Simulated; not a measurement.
# I11RuSi4, PBE +U: a self-consistent calculation at fixed positions

Program: an electronic-structure code (development build), plane waves with its own PAW datasets. The cell is a crystal's, with a point defect. It was generated, and needn't be a real material.

## Input

Lengths are in Å, energies in eV and positions fractional. Keys for the starting density, mixing and convergence are left out.

```yaml
crystal:
  lattice:
    - [10.415731, 5.870497, -0.250425]
    - [-3.622567, 1.918992, 7.065979]
    - [3.488317, -5.898914, -0.025309]
  atoms:
    - { symbol: I, position: [0.379568, 0.252225, 0.457539] }
    - { symbol: I, position: [0.872879, 0.248196, 0.961291] }
    - { symbol: I, position: [0.048481, 0.259359, 0.441981] }
    - { symbol: Ru, position: [0.540628, 0.240799, 0.938283], spin: 2.0 }
    - { symbol: I, position: [0.215081, 0.263584, 0.972769] }
    - { symbol: I, position: [0.701078, 0.258986, 0.460448] }
    - { symbol: I, position: [0.129997, 0.740111, 0.023915] }
    - { symbol: I, position: [0.616608, 0.735098, 0.521657] }
    - { symbol: I, position: [0.454552, 0.754813, 0.056509] }
    - { symbol: I, position: [0.948732, 0.737952, 0.54124] }
    - { symbol: I, position: [0.303619, 0.758869, 0.543462] }
    - { symbol: I, position: [0.793166, 0.72697, 0.060449] }
    - { symbol: Si, position: [0.024895, 0.156491, 0.092074] }
    - { symbol: Si, position: [0.526171, 0.168499, 0.583359] }
    - { symbol: Si, position: [0.478293, 0.846759, 0.428534] }
    - { symbol: Si, position: [0.965801, 0.846312, 0.911806] }
kpoints:
  mp_grid: { grid: [2, 3, 3], shift: [0.0, 0.5, 0.5] }
magnetization:
  spin_polarized: true
scf:
  occupations: { method: fermi_dirac, width: 0.046 }
hamiltonian:
  pseudopotentials: { kind: paw }
  xc: pbe
  hubbard:
    sites: [{ species: Ru, l: d, u_eff: 2.43 }]
    projectors: all-electron-ortho-atomic
basis:
  ecutwfc: 420
```

## Result

- Free energy: -91060.8848 eV per cell, -5691.3053 eV per atom (its zero depends on the PAW datasets)
- Energy extrapolated to zero smearing: -91060.8848 eV per cell
- Valence electrons: 219
- k-points at the start of the run: 10
- Spin: collinear

Electrons near each atom are the smooth valence density's integral over a sphere (radii in Å: I 1.40, Ru 1.40, Si 1.40). The spheres may overlap, only waves up to 11 Å⁻¹ are summed, and the values aren't ionic charges. The spin moments are the program's own, from other spheres that don't overlap.

| Atom | Electrons | Spin moment, μB |
|---|---|---|
| I 1 | 15.18 | 0.00 |
| I 2 | 15.12 | 0.01 |
| I 3 | 15.29 | 0.00 |
| Ru 4 | 14.75 | 1.87 |
| I 5 | 15.13 | 0.01 |
| I 6 | 15.23 | 0.00 |
| I 7 | 15.08 | 0.00 |
| I 8 | 15.19 | 0.00 |
| I 9 | 15.21 | 0.01 |
| I 10 | 15.20 | 0.00 |
| I 11 | 15.25 | 0.01 |
| I 12 | 15.14 | 0.00 |
| Si 13 | 4.02 | 0.01 |
| Si 14 | 4.12 | -0.03 |
| Si 15 | 4.13 | 0.00 |
| Si 16 | 3.76 | 0.00 |

Eigenvalues of the Hubbard occupation matrices (spin up; spin down):

- Ru 4 4d: 0.92 0.97 0.97 1.00 1.00; 0.01 0.02 0.36 0.95 0.96

Long-wave Fourier components of the smooth valence density, as its integral over the cell times exp(-iG·r), in electrons:

| h k l | d, Å | Re | Im |
|---|---|---|---|
| 1 0 0 | 11.366 | -3.45 | -0.71 |
| 1 -1 0 | 7.016 | -2.64 | -1.60 |
| 0 1 0 | 7.007 | 0.27 | 0.42 |
| 0 1 -1 | 6.172 | -0.76 | -1.43 |
| 0 0 1 | 6.139 | -1.80 | -4.26 |
| 1 -1 1 | 5.808 | 12.1 | -2.83 |
| 1 0 -1 | 5.695 | 13.7 | -1.73 |
| 2 0 0 | 5.683 | 10.2 | 3.71 |
| 2 -1 0 | 5.289 | 14.8 | 1.28 |
| 1 1 0 | 5.277 | -3.60 | -2.81 |
| 1 0 1 | 5.149 | 13.3 | -3.19 |
| 1 1 -1 | 5.106 | 14.4 | -2.90 |
| 2 -1 1 | 4.540 | -1.39 | -3.08 |
| 2 0 -1 | 4.445 | -4.58 | -0.34 |

This state isn't known to be the ground state.
